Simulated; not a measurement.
# Sb2Mn2, a composed functional +U: a self-consistent calculation at fixed positions

Program: an electronic-structure code (development build), plane waves with its own PAW datasets. The cell matches entry 1539319 of the Crystallography Open Database, at 1.030 times its volume per atom.

## Input

Lengths are in Å, energies in eV and positions fractional. Keys for the starting density, mixing and convergence are left out.

```yaml
crystal:
  lattice:
    - [4.18105836, 0.0, 0.0]
    - [-2.09052918, 3.62090763, 0.0]
    - [0.0, 0.0, 5.8474222]
  atoms:
    - { symbol: Sb, position: [0.3333, 0.6667, 0.25] }
    - { symbol: Sb, position: [0.6666, 0.3333, 0.75] }
    - { symbol: Mn, position: [0.0, 0.0, 0.0] }
    - { symbol: Mn, position: [0.0, 0.0, 0.5] }
kpoints:
  mp_grid: { grid: [5, 5, 3], shift: [0.0, 0.0, 0.0] }
magnetization:
  spin_polarized: false
scf:
  occupations: { method: fermi_dirac }
  lower_state_search: "off"
hamiltonian:
  pseudopotentials: { kind: paw }
  xc:
    exchange: { pbe: { weight: 1.0, kappa: 0.83, mu: 0.1602 } }
    correlation: pbesol
  hubbard:
    projectors: all-electron-ortho-atomic
    sites: [{ species: Mn, l: d, u_eff: 5.39 }]
basis:
  ecutwfc: 420
```

## Result

- Free energy: -20637.0372 eV per cell, -5159.2593 eV per atom (its zero depends on the PAW datasets)
- Energy extrapolated to zero smearing: -20636.9833 eV per cell
- Valence electrons: 60
- k-points at the start of the run: 18
- Spin: not polarised

Electrons near each atom are the smooth valence density's integral over a sphere (radii in Å: Sb 1.40, Mn 1.40). The spheres may overlap, only waves up to 11 Å⁻¹ are summed, and the values aren't ionic charges.

| Atom | Electrons |
|---|---|
| Sb 1 | 13.09 |
| Sb 2 | 13.09 |
| Mn 3 | 14.26 |
| Mn 4 | 14.26 |

Eigenvalues of the Hubbard occupation matrices (for one spin):

- Mn 3 3d: 0.14 0.14 0.76 0.96 0.96
- Mn 4 3d: 0.14 0.14 0.76 0.96 0.96

Long-wave Fourier components of the smooth valence density, as its integral over the cell times exp(-iG·r), in electrons:

| h k l | d, Å | Re | Im |
|---|---|---|---|
| 0 1 0 | 3.621 | 12.9 | 0.00 |
| 1 0 0 | 3.621 | 12.8 | 0.00 |
| 1 -1 0 | 3.621 | 12.8 | 0.00 |
| 0 1 1 | 3.079 | 15.6 | 0.00 |
| 0 1 -1 | 3.079 | -15.6 | 0.00 |
| 1 0 1 | 3.079 | -15.6 | 0.00 |
| 1 0 -1 | 3.079 | 15.6 | 0.00 |
| 1 -1 1 | 3.079 | 15.6 | 0.00 |
| 1 -1 -1 | 3.079 | -15.6 | 0.00 |
| 0 0 2 | 2.924 | 3.03 | 0.00 |
| 0 1 2 | 2.275 | 23.7 | 0.00 |
| 0 1 -2 | 2.275 | 23.7 | 0.00 |
| 1 0 2 | 2.275 | 23.7 | 0.00 |
| 1 0 -2 | 2.275 | 23.7 | 0.00 |

A later search on this cell and these settings reached a lower state, so the state above isn't the ground state.
